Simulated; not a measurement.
# BH3, revPBE0: a self-consistent calculation at fixed positions

Program: an electronic-structure code (development build), plane waves with its own PAW datasets. The system is an isolated atom, molecule or cluster in a periodic box.

## Input

Lengths are in Å, energies in eV and positions fractional. Keys for the starting density, mixing and convergence are left out.

```yaml
crystal:
  lattice:
    - [9.79824, 0.0, 0.0]
    - [0.0, 10.00436, 0.0]
    - [0.0, 0.0, 10.055971]
  atoms:
    - { symbol: B, position: [0.51103243, 0.506171265, 0.518553708], spin: 1.0 }
    - { symbol: H, position: [0.538340893, 0.416719, 0.580897795] }
    - { symbol: H, position: [0.571479376, 0.528574469, 0.419102205] }
    - { symbol: H, position: [0.428520624, 0.583281, 0.546836853] }
kpoints:
  mp_grid: { grid: [1, 1, 1], shift: [0, 0, 0] }
magnetization:
  spin_polarized: true
scf:
  occupations: { method: fermi_dirac, width: 0.0935 }
hamiltonian:
  pseudopotentials: { kind: paw }
  xc: revpbe0
basis:
  ecutwfc: 420
total_charge: 1
```

## Result

- Free energy: -192.9987 eV per cell, -48.2497 eV per atom (its zero depends on the PAW datasets)
- Energy extrapolated to zero smearing: -192.9987 eV per cell
- Valence electrons: 5
- k-points at the start of the run: 1
- Spin: collinear
- Total spin moment of the cell: about 1.0 μB

Electrons near each atom are the smooth valence density's integral over a sphere (radii in Å: B 1.15, H 0.66). The spheres may overlap, only waves up to 11 Å⁻¹ are summed, and the values aren't ionic charges. The spin moments are the program's own, from other spheres that don't overlap.

| Atom | Electrons | Spin moment, μB |
|---|---|---|
| B 1 | 3.01 | 0.06 |
| H 2 | 0.82 | 0.02 |
| H 3 | 0.61 | 0.24 |
| H 4 | 0.72 | 0.11 |

Long-wave Fourier components of the smooth valence density, as its integral over the cell times exp(-iG·r), in electrons:

| h k l | d, Å | Re | Im |
|---|---|---|---|
| 0 0 1 | 10.056 | -4.54 | 0.60 |
| 0 1 0 | 10.004 | -4.53 | 0.17 |
| 1 0 0 | 9.798 | -4.60 | 0.34 |
| 0 1 1 | 7.092 | 4.29 | -0.69 |
| 0 1 -1 | 7.092 | 3.94 | 0.31 |
| 1 0 1 | 7.018 | 4.30 | -0.85 |
| 1 0 -1 | 7.018 | 4.07 | 0.29 |
| 1 1 0 | 7.000 | 4.41 | -0.47 |
| 1 -1 0 | 7.000 | 3.92 | -0.19 |
| 1 1 1 | 5.745 | -4.29 | 1.03 |
| 1 1 -1 | 5.745 | -3.74 | -0.15 |
| 1 -1 1 | 5.745 | -3.51 | 0.49 |
| 1 -1 -1 | 5.745 | -3.62 | -0.24 |
| 0 0 2 | 5.028 | 3.38 | -1.00 |

This state isn't known to be the ground state.
